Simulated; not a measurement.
# Mo2Ga2, a composed functional: a self-consistent calculation at fixed positions

Program: an electronic-structure code (development build), plane waves with its own PAW datasets. The cell is a known structure type with other elements put in, at an estimated volume. It was generated, and needn't be a real material.

## Input

Lengths are in Å, energies in eV and positions fractional. Keys for the starting density, mixing and convergence are left out.

```yaml
crystal:
  lattice:
    - [3.41304352, 0.0, 0.0]
    - [-1.70652176, 2.9557833, 0.0]
    - [0.0, 0.0, 5.73905884]
  atoms:
    - { symbol: Mo, position: [0.3333, 0.6667, 0.25] }
    - { symbol: Mo, position: [0.6666, 0.3333, 0.75] }
    - { symbol: Ga, position: [0.0, 0.0, 0.0] }
    - { symbol: Ga, position: [0.0, 0.0, 0.5] }
kpoints:
  mp_grid: { grid: [6, 6, 3], shift: [0.0, 0.0, 0.5] }
magnetization:
  spin_polarized: false
scf:
  occupations: { method: fermi_dirac }
  lower_state_search: "off"
hamiltonian:
  pseudopotentials: { kind: paw }
  xc: { exchange: pbe, correlation: none }
basis:
  ecutwfc: 420
```

## Result

- Free energy: -17271.7085 eV per cell, -4317.9271 eV per atom (its zero depends on the PAW datasets)
- Energy extrapolated to zero smearing: -17271.6209 eV per cell
- Valence electrons: 54
- k-points at the start of the run: 26
- Spin: not polarised

Electrons near each atom are the smooth valence density's integral over a sphere (radii in Å: Mo 1.40, Ga 1.40). The spheres may overlap, only waves up to 11 Å⁻¹ are summed, and the values aren't ionic charges.

| Atom | Electrons |
|---|---|
| Mo 1 | 12.98 |
| Mo 2 | 12.98 |
| Ga 3 | 13.03 |
| Ga 4 | 13.03 |

Long-wave Fourier components of the smooth valence density, as its integral over the cell times exp(-iG·r), in electrons:

| h k l | d, Å | Re | Im |
|---|---|---|---|
| 0 1 0 | 2.956 | 10.4 | 0.00 |
| 1 0 0 | 2.956 | 10.4 | 0.00 |
| 1 -1 0 | 2.956 | 10.4 | 0.00 |
| 0 0 2 | 2.869 | 3.08 | 0.00 |
| 0 1 1 | 2.628 | 11.5 | 0.00 |
| 0 1 -1 | 2.628 | -11.5 | 0.00 |
| 1 0 1 | 2.628 | -11.5 | 0.00 |
| 1 0 -1 | 2.628 | 11.5 | 0.00 |
| 1 -1 1 | 2.628 | 11.5 | 0.00 |
| 1 -1 -1 | 2.628 | -11.5 | 0.00 |
| 0 1 2 | 2.059 | 18.7 | 0.00 |
| 0 1 -2 | 2.059 | 18.7 | 0.00 |
| 1 0 2 | 2.059 | 18.7 | 0.00 |
| 1 0 -2 | 2.059 | 18.7 | 0.00 |

This state isn't known to be the ground state.
